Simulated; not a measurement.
# ScAu, PBE: a self-consistent calculation at fixed positions

Program: an electronic-structure code (development build), plane waves with its own PAW datasets. The cell is a known structure type with other elements put in, then strained and with its atoms displaced. It was generated, and needn't be a real material.

## Input

Lengths are in Å, energies in eV and positions fractional. Keys for the starting density, mixing and convergence are left out.

```yaml
crystal:
  lattice:
    - [3.441858, -0.00897, 0.003617]
    - [-0.00897, 3.438253, 0.005579]
    - [0.003617, 0.005579, 3.439856]
  atoms:
    - { symbol: Sc, position: [0.540647, 0.4541, 0.559756] }
    - { symbol: Au, position: [0.979436, 0.998547, 0.972635] }
kpoints:
  mp_grid: { grid: [5, 5, 5], shift: [0.5, 0.0, 0.5] }
magnetization:
  spin_polarized: false
scf:
  occupations: { method: fermi_dirac }
  lower_state_search: "off"
hamiltonian:
  pseudopotentials: { kind: paw }
  xc: pbe
basis:
  ecutwfc: 420
```

## Result

- Free energy: -15286.5733 eV per cell, -7643.2866 eV per atom (its zero depends on the PAW datasets)
- Energy extrapolated to zero smearing: -15286.5448 eV per cell
- Valence electrons: 30
- k-points at the start of the run: 63
- Spin: not polarised

Electrons near each atom are the smooth valence density's integral over a sphere (radii in Å: Sc 1.40, Au 1.40). The spheres may overlap, only waves up to 11 Å⁻¹ are summed, and the values aren't ionic charges.

| Atom | Electrons |
|---|---|
| Sc 1 | 9.53 |
| Au 2 | 17.92 |

Long-wave Fourier components of the smooth valence density, as its integral over the cell times exp(-iG·r), in electrons:

| h k l | d, Å | Re | Im |
|---|---|---|---|
| 1 0 0 | 3.442 | 6.20 | 3.50 |
| 0 0 1 | 3.440 | 6.38 | 4.86 |
| 0 1 0 | 3.438 | 6.36 | -1.90 |
| 1 -1 0 | 2.439 | 13.7 | -1.53 |
| 0 1 1 | 2.436 | 14.3 | 1.24 |
| 1 0 1 | 2.436 | 13.1 | -0.24 |
| 1 0 -1 | 2.430 | 14.4 | 0.21 |
| 0 1 -1 | 2.428 | 13.2 | 1.63 |
| 1 1 0 | 2.426 | 14.3 | 1.45 |
| 1 -1 -1 | 1.990 | 2.85 | 0.33 |
| 1 -1 1 | 1.989 | 4.09 | 5.23 |
| 1 1 1 | 1.986 | 2.69 | 3.46 |
| 1 1 -1 | 1.979 | 3.10 | -1.84 |
| 2 0 0 | 1.721 | 7.86 | -0.20 |

This state isn't known to be the ground state.
